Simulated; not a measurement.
# Ta4, PBE: a self-consistent calculation at fixed positions

Program: an electronic-structure code (development build), plane waves with its own PAW datasets. The cell is strained, with displaced atoms. It was generated, and needn't be a real material.

## Input

Lengths are in Å, energies in eV and positions fractional. Keys for the starting density, mixing and convergence are left out.

```yaml
crystal:
  lattice:
    - [-2.062647, -0.001583, 2.096457]
    - [2.017237, -4.13836, 2.054213]
    - [2.070743, 4.188701, 2.101388]
  atoms:
    - { symbol: Ta, position: [0.028684, 0.978695, 0.969751] }
    - { symbol: Ta, position: [0.038496, 0.521689, 0.513747] }
    - { symbol: Ta, position: [0.521259, 0.991657, 0.496847] }
    - { symbol: Ta, position: [0.529118, 0.469754, 0.003396] }
kpoints:
  mp_grid: { grid: [6, 4, 4], shift: [0.5, 0.5, 0.5] }
magnetization:
  spin_polarized: false
scf:
  occupations: { method: cold, width: 0.0714 }
  lower_state_search: "off"
hamiltonian:
  pseudopotentials: { kind: paw }
  xc: pbe
basis:
  ecutwfc: 420
```

## Result

- Free energy: -39727.5459 eV per cell, -9931.8865 eV per atom (its zero depends on the PAW datasets)
- Energy extrapolated to zero smearing: -39727.5477 eV per cell
- Valence electrons: 52
- k-points at the start of the run: 48
- Spin: not polarised

Electrons near each atom are the smooth valence density's integral over a sphere (radii in Å: Ta 1.40). The spheres may overlap, only waves up to 11 Å⁻¹ are summed, and the values aren't ionic charges.

| Atom | Electrons |
|---|---|
| Ta 1 | 11.44 |
| Ta 2 | 11.43 |
| Ta 3 | 11.40 |
| Ta 4 | 11.38 |

Long-wave Fourier components of the smooth valence density, as its integral over the cell times exp(-iG·r), in electrons:

| h k l | d, Å | Re | Im |
|---|---|---|---|
| 0 0 1 | 4.814 | -0.14 | 2.30 |
| 0 1 0 | 4.736 | 0.17 | 1.30 |
| 0 1 -1 | 4.163 | 0.19 | -3.15 |
| 1 0 0 | 2.941 | -0.13 | -0.68 |
| 0 1 1 | 2.914 | -0.36 | -0.92 |
| 1 0 1 | 2.524 | 0.37 | 2.19 |
| 0 1 -2 | 2.523 | -0.01 | -2.56 |
| 1 1 0 | 2.514 | 0.38 | 2.14 |
| 1 0 -1 | 2.495 | -0.28 | -1.03 |
| 0 2 -1 | 2.489 | -0.31 | 2.86 |
| 1 -1 0 | 2.483 | -0.50 | -1.95 |
| 0 0 2 | 2.407 | 18.8 | 0.94 |
| 1 1 -1 | 2.403 | 18.8 | -2.85 |
| 1 -1 1 | 2.400 | 18.6 | -4.14 |

This state isn't known to be the ground state.
